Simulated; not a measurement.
# Cr3In, r2SCAN: a self-consistent calculation at fixed positions

Program: an electronic-structure code (development build), plane waves with its own PAW datasets. The cell is a known structure type with other elements put in, at an estimated volume. It was generated, and needn't be a real material.

## Input

Lengths are in Å, energies in eV and positions fractional. Keys for the starting density, mixing and convergence are left out.

```yaml
crystal:
  lattice:
    - [4.16409, 0.0, 0.0]
    - [0.0, 4.16409, 0.0]
    - [0.0, 0.0, 4.16409]
  atoms:
    - { symbol: Cr, position: [0.0, 0.5, 0.5], spin: 1.64 }
    - { symbol: Cr, position: [0.5, 0.0, 0.5], spin: -1.64 }
    - { symbol: Cr, position: [0.5, 0.5, 0.0], spin: -1.64 }
    - { symbol: In, position: [0.0, 0.0, 0.0], spin: 0.6 }
kpoints:
  mp_grid: { grid: [4, 4, 4], shift: [0.5, 0.5, 0.5] }
magnetization:
  spin_polarized: true
  magnetic_field: 32.81
scf:
  occupations: { method: fermi_dirac }
hamiltonian:
  pseudopotentials: { kind: paw }
  xc: r2scan
basis:
  ecutwfc: 500
```

## Result

- Free energy: -15758.9373 eV per cell, -3939.7343 eV per atom (its zero depends on the PAW datasets)
- Valence electrons: 55
- Spin: collinear
- Total spin moment of the cell: about 3.8 μB

Electrons near each atom are the smooth valence density's integral over a sphere (radii in Å: Cr 1.40, In 1.40). The spheres may overlap, only waves up to 11 Å⁻¹ are summed, and the values aren't ionic charges. The spin moments are the program's own, from other spheres that don't overlap.

| Atom | Electrons | Spin moment, μB |
|---|---|---|
| Cr 1 | 13.04 | -3.73 |
| Cr 2 | 13.04 | 3.69 |
| Cr 3 | 13.04 | 3.69 |
| In 4 | 11.64 | -0.07 |

Long-wave Fourier components of the smooth valence density, as its integral over the cell times exp(-iG·r), in electrons:

| h k l | d, Å | Re | Im |
|---|---|---|---|
| 0 0 1 | 4.164 | -1.62 | 0.00 |
| 0 1 0 | 4.164 | -1.62 | 0.00 |
| 1 0 0 | 4.164 | -1.64 | 0.00 |
| 0 1 1 | 2.945 | -1.76 | 0.00 |
| 0 1 -1 | 2.945 | -1.76 | 0.00 |
| 1 0 1 | 2.945 | -1.78 | 0.00 |
| 1 0 -1 | 2.945 | -1.78 | 0.00 |
| 1 1 0 | 2.945 | -1.78 | 0.00 |
| 1 -1 0 | 2.945 | -1.78 | 0.00 |
| 1 1 1 | 2.404 | 29.8 | 0.00 |
| 1 1 -1 | 2.404 | 29.8 | 0.00 |
| 1 -1 1 | 2.404 | 29.8 | 0.00 |
| 1 -1 -1 | 2.404 | 29.8 | 0.00 |
| 0 0 2 | 2.082 | 25.9 | 0.00 |

This state isn't known to be the ground state.
